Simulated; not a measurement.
# As6Cr2K2, a composed functional: a self-consistent calculation at fixed positions

Program: an electronic-structure code (development build), plane waves with its own PAW datasets. The cell is a known structure type with other elements put in, then strained and with its atoms displaced. It was generated, and needn't be a real material.

## Input

Lengths are in Å, energies in eV and positions fractional. Keys for the starting density, mixing and convergence are left out.

```yaml
crystal:
  lattice:
    - [-3.360295, 3.503178, 4.604059]
    - [3.434231, -3.299932, 4.5065]
    - [3.367846, 3.307484, -4.450717]
  atoms:
    - { symbol: As, position: [0.7533, 0.258837, 0.510275] }
    - { symbol: As, position: [0.245187, 0.750238, 0.507657] }
    - { symbol: Cr, position: [0.493485, 0.994014, 0.500645] }
    - { symbol: Cr, position: [0.99162, 0.495727, 0.496456] }
    - { symbol: K, position: [0.252339, 0.252025, 0.994705] }
    - { symbol: K, position: [0.744906, 0.749431, 0.995712] }
    - { symbol: As, position: [0.734905, 0.238615, 0.973929] }
    - { symbol: As, position: [0.234248, 0.263664, 0.506821] }
    - { symbol: As, position: [0.265773, 0.764122, 0.040636] }
    - { symbol: As, position: [0.764454, 0.737987, 0.507993] }
kpoints:
  mp_grid: { grid: [3, 4, 4], shift: [0.5, 0.5, 0.5] }
magnetization:
  spin_polarized: false
scf:
  occupations: { method: fermi_dirac }
  lower_state_search: "off"
hamiltonian:
  pseudopotentials: { kind: paw }
  xc: { exchange: r2scan, correlation: pbesol }
basis:
  ecutwfc: 500
```

## Result

- Free energy: -39083.5104 eV per cell, -3908.3510 eV per atom (its zero depends on the PAW datasets)
- Energy extrapolated to zero smearing: -39083.3669 eV per cell
- Valence electrons: 136
- k-points at the start of the run: 24
- Spin: not polarised

Electrons near each atom are the smooth valence density's integral over a sphere (radii in Å: As 1.40, Cr 1.40, K 1.40). The spheres may overlap, only waves up to 11 Å⁻¹ are summed, and the values aren't ionic charges.

| Atom | Electrons |
|---|---|
| As 1 | 14.17 |
| As 2 | 14.19 |
| Cr 3 | 13.98 |
| Cr 4 | 14.03 |
| K 5 | 7.89 |
| K 6 | 7.89 |
| As 7 | 14.08 |
| As 8 | 14.07 |
| As 9 | 14.10 |
| As 10 | 14.09 |

Long-wave Fourier components of the smooth valence density, as its integral over the cell times exp(-iG·r), in electrons:

| h k l | d, Å | Re | Im |
|---|---|---|---|
| 1 0 0 | 5.572 | 0.27 | 0.16 |
| 0 1 0 | 5.491 | -0.84 | 0.14 |
| 1 0 -1 | 5.407 | -0.29 | 0.17 |
| 0 1 -1 | 5.337 | -0.83 | -0.47 |
| 0 0 1 | 4.815 | -35.5 | 1.66 |
| 1 -1 0 | 4.807 | -35.4 | -0.93 |
| 1 1 -1 | 4.551 | 34.5 | 3.16 |
| 1 -1 1 | 3.403 | 10.6 | 2.11 |
| 1 -1 -1 | 3.401 | 10.4 | -0.47 |
| 1 1 0 | 3.381 | -10.0 | -2.38 |
| 2 0 -1 | 3.339 | -9.97 | 0.11 |
| 0 2 -1 | 3.272 | -9.64 | -0.54 |
| 1 1 -2 | 3.239 | -9.91 | 1.00 |
| 1 0 1 | 2.930 | -8.80 | 0.05 |

This state isn't known to be the ground state.
